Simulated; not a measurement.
# Sr4O12Mn4, PBE +U: a self-consistent calculation at fixed positions

Program: an electronic-structure code (development build), plane waves with its own PAW datasets. The cell is a known structure type with other elements put in, at an estimated volume. It was generated, and needn't be a real material.

## Input

Lengths are in Å, energies in eV and positions fractional. Keys for the starting density, mixing and convergence are left out.

```yaml
crystal:
  lattice:
    - [2.73553284, 8.20659851, -3.86975405]
    - [5.47106567, 0.0, 0.0]
    - [-2.73553284, 2.73553284, 3.86975405]
  atoms:
    - { symbol: Sr, position: [0.125, 0.25, 0.625] }
    - { symbol: Sr, position: [0.625, 0.25, 0.125] }
    - { symbol: Sr, position: [0.375, 0.75, 0.875] }
    - { symbol: Sr, position: [0.875, 0.75, 0.375] }
    - { symbol: O, position: [0.375, 0.25, 0.875] }
    - { symbol: O, position: [0.875, 0.25, 0.375] }
    - { symbol: O, position: [0.125, 0.75, 0.625] }
    - { symbol: O, position: [0.625, 0.75, 0.125] }
    - { symbol: Mn, position: [0.0, 0.0, 0.0], spin: 4.5 }
    - { symbol: Mn, position: [0.5, 0.0, 0.5], spin: 4.5 }
    - { symbol: Mn, position: [0.25, 0.5, 0.25], spin: -4.5 }
    - { symbol: Mn, position: [0.75, 0.5, 0.75], spin: -4.5 }
    - { symbol: O, position: [0.37255, 0.2451, 0.37255] }
    - { symbol: O, position: [0.87255, 0.2451, 0.87255] }
    - { symbol: O, position: [0.12255, 0.2549, 0.12255] }
    - { symbol: O, position: [0.62255, 0.2549, 0.62255] }
    - { symbol: O, position: [0.12745, 0.7549, 0.12745] }
    - { symbol: O, position: [0.62745, 0.7549, 0.62745] }
    - { symbol: O, position: [0.37745, 0.7451, 0.37745] }
    - { symbol: O, position: [0.87745, 0.7451, 0.87745] }
kpoints:
  mp_grid: { grid: [2, 4, 4], shift: [0.5, 0.0, 0.0] }
magnetization:
  spin_polarized: true
scf:
  occupations: { method: fermi_dirac }
hamiltonian:
  pseudopotentials: { kind: paw }
  xc: pbe
  hubbard:
    projectors: all-electron-ortho-atomic
    sites: [{ species: Mn, l: d, u_eff: 1.17 }]
basis:
  ecutwfc: 420
```

## Result

- Free energy: -36593.4229 eV per cell, -1829.6711 eV per atom (its zero depends on the PAW datasets)
- Energy extrapolated to zero smearing: -36593.4027 eV per cell
- Valence electrons: 172
- k-points at the start of the run: 16
- Spin: collinear
- Total spin moment of the cell: about 0.0 μB

Electrons near each atom are the smooth valence density's integral over a sphere (radii in Å: Sr 1.40, O 0.95, Mn 1.40). The spheres may overlap, only waves up to 11 Å⁻¹ are summed, and the values aren't ionic charges. The spin moments are the program's own, from other spheres that don't overlap.

| Atom | Electrons | Spin moment, μB |
|---|---|---|
| Sr 1 | 8.06 | 0.00 |
| Sr 2 | 8.06 | 0.00 |
| Sr 3 | 8.06 | 0.00 |
| Sr 4 | 8.06 | 0.00 |
| O 5 | 5.69 | 0.00 |
| O 6 | 5.69 | 0.00 |
| O 7 | 5.69 | 0.00 |
| O 8 | 5.69 | 0.00 |
| Mn 9 | 15.45 | 2.40 |
| Mn 10 | 15.45 | 2.40 |
| Mn 11 | 15.45 | -2.40 |
| Mn 12 | 15.45 | -2.40 |
| O 13 | 5.68 | 0.00 |
| O 14 | 5.68 | 0.00 |
| O 15 | 5.68 | 0.00 |
| O 16 | 5.68 | 0.00 |
| O 17 | 5.68 | 0.00 |
| O 18 | 5.68 | 0.00 |
| O 19 | 5.68 | 0.00 |
| O 20 | 5.68 | 0.00 |

Long-wave Fourier components of the smooth valence density, as the integral over the cell of the density times exp(-iG·r), in electrons:

| h k l | d, Å | Re | Im |
|---|---|---|---|
| 1 0 -1 | 3.870 | 42.5 | 0.00 |
| 1 -1 1 | 3.869 | 42.5 | 0.00 |
| 2 1 0 | 3.869 | 42.5 | 0.00 |
| 0 1 -2 | 2.736 | 37.9 | 0.00 |
| 3 1 -1 | 2.736 | 37.9 | 0.00 |
| 1 1 1 | 2.736 | 37.9 | 0.00 |
| 2 -1 0 | 2.736 | 37.9 | 0.00 |
| 3 0 1 | 2.736 | 38.0 | 0.00 |
| 1 2 -1 | 2.736 | 38.0 | 0.00 |
| 2 -1 2 | 2.333 | 1.81 | 0.00 |
| 3 1 1 | 2.333 | -1.81 | 0.00 |
| 4 1 0 | 2.333 | -1.81 | 0.00 |
| 0 2 -2 | 2.333 | -1.81 | 0.00 |
| 3 2 -1 | 2.333 | 1.81 | 0.00 |

This state isn't known to be the ground state.
